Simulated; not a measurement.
# Rh3Tm, ωPBEh: a self-consistent calculation at fixed positions

Program: an electronic-structure code (development build), plane waves with its own PAW datasets. The cell is a known structure type with other elements put in, at an estimated volume. It was generated, and needn't be a real material.

## Input

Lengths are in Å, energies in eV and positions fractional. Keys for the starting density, mixing and convergence are left out.

```yaml
crystal:
  lattice:
    - [3.962279, 0.0, 0.0]
    - [0.0, 3.962279, 0.0]
    - [0.0, 0.0, 3.962279]
  atoms:
    - { symbol: Rh, position: [0.0, 0.5, 0.5] }
    - { symbol: Rh, position: [0.5, 0.0, 0.5] }
    - { symbol: Rh, position: [0.5, 0.5, 0.0] }
    - { symbol: Tm, position: [0.0, 0.0, 0.0] }
kpoints:
  mp_grid: { grid: [3, 3, 3], shift: [0, 0, 0] }
magnetization:
  spin_polarized: false
scf:
  occupations: { method: gaussian, width: 0.0258 }
hamiltonian:
  pseudopotentials: { kind: paw }
  xc: wpbeh
basis:
  ecutwfc: 420
```

## Result

The hybrid ran on the mesh above. Its free energy and density were then corrected to a 5×5×5 mesh, by adding the change that a PBE run showed between the two meshes.

- Free energy: -32109.9456 eV per cell, -8027.4864 eV per atom (its zero depends on the PAW datasets)
- Valence electrons: 74
- Spin: not polarised

Electrons near each atom are the smooth valence density's integral over a sphere (radii in Å: Rh 1.40, Tm 1.40). The spheres may overlap, only waves up to 11 Å⁻¹ are summed, and the values aren't ionic charges.

| Atom | Electrons |
|---|---|
| Rh 1 | 16.38 |
| Rh 2 | 16.40 |
| Rh 3 | 16.40 |
| Tm 4 | 21.05 |

Long-wave Fourier components of the smooth valence density, as its integral over the cell times exp(-iG·r), in electrons:

| h k l | d, Å | Re | Im |
|---|---|---|---|
| 0 0 1 | 3.962 | 5.04 | 0.00 |
| 0 1 0 | 3.962 | 5.04 | 0.00 |
| 1 0 0 | 3.962 | 5.05 | 0.00 |
| 0 1 1 | 2.802 | 4.85 | 0.00 |
| 0 1 -1 | 2.802 | 4.85 | 0.00 |
| 1 0 1 | 2.802 | 4.85 | 0.00 |
| 1 0 -1 | 2.802 | 4.85 | 0.00 |
| 1 1 0 | 2.802 | 4.85 | 0.00 |
| 1 -1 0 | 2.802 | 4.85 | 0.00 |
| 1 1 1 | 2.288 | 37.1 | 0.00 |
| 1 1 -1 | 2.288 | 37.1 | 0.00 |
| 1 -1 1 | 2.288 | 37.1 | 0.00 |
| 1 -1 -1 | 2.288 | 37.1 | 0.00 |
| 0 0 2 | 1.981 | 31.1 | 0.00 |

This state isn't known to be the ground state.
